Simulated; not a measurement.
# SnSi2O6Mg, r2SCAN: a self-consistent calculation at fixed positions

Program: an electronic-structure code (development build), plane waves with its own PAW datasets. The cell is a known structure type with other elements put in, at an estimated volume. It was generated, and needn't be a real material.

## Input

Lengths are in Å, energies in eV and positions fractional. Keys for the starting density, mixing and convergence are left out.

```yaml
crystal:
  lattice:
    - [2.46244, 4.26507, 0.0]
    - [-2.46244, 4.26507, 0.0]
    - [-2.46244, 1.421686, 5.207033]
  atoms:
    - { symbol: Sn, position: [0.5, 0.0, 0.5] }
    - { symbol: Si, position: [0.27, 0.46, 0.81] }
    - { symbol: Si, position: [0.73, 0.54, 0.19] }
    - { symbol: O, position: [0.524, 0.243, 0.735] }
    - { symbol: O, position: [0.233, 0.789, 0.735] }
    - { symbol: O, position: [0.978, 0.498, 0.735] }
    - { symbol: O, position: [0.476, 0.757, 0.265] }
    - { symbol: O, position: [0.767, 0.211, 0.265] }
    - { symbol: O, position: [0.022, 0.502, 0.265] }
    - { symbol: Mg, position: [0.0, 0.0, 0.0] }
kpoints:
  mp_grid: { grid: [5, 5, 4], shift: [0.0, 0.0, 0.0] }
magnetization:
  spin_polarized: false
scf:
  occupations: { method: cold, width: 0.0132 }
  lower_state_search: "off"
hamiltonian:
  pseudopotentials: { kind: paw }
  xc: r2scan
basis:
  ecutwfc: 500
```

## Result

- Free energy: -12651.9210 eV per cell, -1265.1921 eV per atom (its zero depends on the PAW datasets)
- Energy extrapolated to zero smearing: -12651.9210 eV per cell
- Valence electrons: 68
- k-points at the start of the run: 51
- Spin: not polarised

Electrons near each atom are the smooth valence density's integral over a sphere (radii in Å: Sn 1.40, Si 1.40, O 0.95, Mg 1.40). The spheres may overlap, only waves up to 11 Å⁻¹ are summed, and the values aren't ionic charges.

| Atom | Electrons |
|---|---|
| Sn 1 | 12.31 |
| Si 2 | 9.96 |
| Si 3 | 9.96 |
| O 4 | 6.06 |
| O 5 | 6.06 |
| O 6 | 6.06 |
| O 7 | 6.06 |
| O 8 | 6.06 |
| O 9 | 6.06 |
| Mg 10 | 9.04 |

Long-wave Fourier components of the smooth valence density, as its integral over the cell times exp(-iG·r), in electrons:

| h k l | d, Å | Re | Im |
|---|---|---|---|
| 0 0 1 | 5.207 | -4.15 | 0.00 |
| 0 1 1 | 4.114 | -1.38 | 0.00 |
| 1 0 0 | 4.114 | -1.38 | 0.00 |
| 1 1 0 | 4.114 | -1.38 | 0.00 |
| 0 1 0 | 3.743 | 6.84 | 0.00 |
| 1 0 -1 | 3.743 | 6.84 | 0.00 |
| 1 1 1 | 3.743 | 6.84 | 0.00 |
| 1 0 1 | 2.880 | 22.6 | 0.00 |
| 1 1 -1 | 2.880 | 22.6 | 0.00 |
| 0 1 2 | 2.880 | 22.6 | 0.00 |
| 0 0 2 | 2.603 | -11.9 | 0.00 |
| 0 1 -1 | 2.520 | -0.83 | 0.00 |
| 1 0 -2 | 2.520 | -0.83 | 0.00 |
| 1 1 2 | 2.520 | -0.83 | 0.00 |

This state isn't known to be the ground state.
